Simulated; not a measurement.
# P2Na2Au2, HSE06: a self-consistent calculation at fixed positions

Program: an electronic-structure code (development build), plane waves with its own PAW datasets. The cell is a known structure type with other elements put in, then strained and with its atoms displaced. It was generated, and needn't be a real material.

## Input

Lengths are in Å, energies in eV and positions fractional. Keys for the starting density, mixing and convergence are left out.

```yaml
crystal:
  lattice:
    - [4.07147, 0.024822, -0.093659]
    - [-2.014239, 3.611475, 0.037278]
    - [-0.179327, -0.021117, 8.007827]
  atoms:
    - { symbol: P, position: [0.365214, 0.676391, 0.259427] }
    - { symbol: P, position: [0.66482, 0.321611, 0.740352] }
    - { symbol: Na, position: [0.01336, 0.967522, 0.011736] }
    - { symbol: Na, position: [0.994959, 0.02492, 0.494978] }
    - { symbol: Au, position: [0.314926, 0.66231, 0.757796] }
    - { symbol: Au, position: [0.648236, 0.327754, 0.242975] }
kpoints:
  mp_grid: { grid: [3, 3, 2], shift: [0, 0, 0] }
magnetization:
  spin_polarized: false
scf:
  occupations: { method: fermi_dirac }
hamiltonian:
  pseudopotentials: { kind: paw }
  xc: hse06
basis:
  ecutwfc: 420
```

## Result

The hybrid ran on the mesh above. Its free energy and density were then corrected to a 5×5×3 mesh, by adding the change that a PBE run showed between the two meshes.

- Free energy: -30791.0880 eV per cell, -5131.8480 eV per atom (its zero depends on the PAW datasets)
- Valence electrons: 66
- k-points at the start of the run: 10
- Spin: not polarised

Electrons near each atom are the smooth valence density's integral over a sphere (radii in Å: P 1.39, Na 1.40, Au 1.40). The spheres may overlap, only waves up to 11 Å⁻¹ are summed, and the values aren't ionic charges.

| Atom | Electrons |
|---|---|
| P 1 | 4.77 |
| P 2 | 4.68 |
| Na 3 | 8.34 |
| Na 4 | 8.33 |
| Au 5 | 18.07 |
| Au 6 | 18.12 |

Long-wave Fourier components of the smooth valence density, as its integral over the cell times exp(-iG·r), in electrons:

| h k l | d, Å | Re | Im |
|---|---|---|---|
| 0 0 1 | 8.002 | 1.11 | -0.89 |
| 0 0 2 | 4.001 | -19.4 | -0.49 |
| 0 1 0 | 3.624 | -1.53 | -0.09 |
| 1 0 0 | 3.566 | -1.93 | -1.67 |
| 1 -1 0 | 3.530 | -1.77 | -1.59 |
| 1 0 -1 | 3.309 | -18.8 | -3.10 |
| 0 1 -1 | 3.307 | 17.5 | 3.89 |
| 0 1 1 | 3.295 | -18.6 | 1.15 |
| 1 -1 -1 | 3.274 | 17.4 | -0.34 |
| 1 0 1 | 3.207 | 17.5 | 1.16 |
| 1 -1 1 | 3.186 | -18.4 | -6.07 |
| 1 0 -2 | 2.719 | 22.8 | 1.17 |
| 1 -1 -2 | 2.697 | 26.3 | 0.86 |
| 0 1 -2 | 2.692 | 25.6 | 1.25 |

This state isn't known to be the ground state.
